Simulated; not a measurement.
# Ag2Te4In2, PBE: a self-consistent calculation at fixed positions

Program: an electronic-structure code (development build), plane waves with its own PAW datasets. The cell is a known structure type with other elements put in, then strained and with its atoms displaced. It was generated, and needn't be a real material.

## Input

Lengths are in Å, energies in eV and positions fractional. Keys for the starting density, mixing and convergence are left out.

```yaml
crystal:
  lattice:
    - [0.031764, 6.297153, -0.054729]
    - [6.172012, 0.031764, -0.11046]
    - [3.212402, 3.219214, -6.485405]
  atoms:
    - { symbol: Ag, position: [0.989926, 0.014043, 0.010618] }
    - { symbol: Ag, position: [0.754053, 0.271477, 0.490761] }
    - { symbol: Te, position: [0.375151, 0.33568, 0.757665] }
    - { symbol: Te, position: [0.682136, 0.153806, 0.241065] }
    - { symbol: Te, position: [0.886099, 0.921533, 0.75153] }
    - { symbol: Te, position: [0.085634, 0.613375, 0.263471] }
    - { symbol: In, position: [0.515605, 0.498238, 0.02512] }
    - { symbol: In, position: [0.232507, 0.740483, 0.530289] }
kpoints:
  mp_grid: { grid: [3, 4, 3], shift: [0.5, 0.0, 0.0] }
magnetization:
  spin_polarized: false
scf:
  occupations: { method: cold, width: 0.0606 }
  lower_state_search: "off"
hamiltonian:
  pseudopotentials: { kind: paw }
  xc: pbe
basis:
  ecutwfc: 420
```

## Result

- Free energy: -54297.0545 eV per cell, -6787.1318 eV per atom (its zero depends on the PAW datasets)
- Energy extrapolated to zero smearing: -54297.0545 eV per cell
- Valence electrons: 128
- k-points at the start of the run: 19
- Spin: not polarised

Electrons near each atom are the smooth valence density's integral over a sphere (radii in Å: Ag 1.40, Te 1.40, In 1.40). The spheres may overlap, only waves up to 11 Å⁻¹ are summed, and the values aren't ionic charges.

| Atom | Electrons |
|---|---|
| Ag 1 | 18.35 |
| Ag 2 | 18.42 |
| Te 3 | 14.22 |
| Te 4 | 14.30 |
| Te 5 | 14.21 |
| Te 6 | 14.25 |
| In 7 | 11.45 |
| In 8 | 11.39 |

Long-wave Fourier components of the smooth valence density, as its integral over the cell times exp(-iG·r), in electrons:

| h k l | d, Å | Re | Im |
|---|---|---|---|
| 0 0 1 | 6.399 | 0.47 | -1.74 |
| 1 0 1 | 5.688 | 12.1 | -7.75 |
| 0 1 1 | 5.635 | 9.71 | 10.6 |
| 1 0 0 | 5.612 | 14.2 | 12.8 |
| 0 1 0 | 5.482 | 5.39 | -14.8 |
| 1 1 1 | 4.428 | -0.93 | -2.79 |
| 1 -1 0 | 4.385 | -0.41 | -1.15 |
| 1 1 2 | 3.706 | 39.9 | -50.3 |
| 1 -1 -1 | 3.639 | 45.9 | -36.2 |
| 1 -1 1 | 3.595 | 46.1 | 42.5 |
| 1 1 0 | 3.580 | 48.5 | 38.1 |
| 0 1 2 | 3.568 | 4.58 | -2.97 |
| 1 0 2 | 3.560 | 0.09 | 5.95 |
| 1 0 -1 | 3.504 | -4.31 | 0.37 |

This state isn't known to be the ground state.
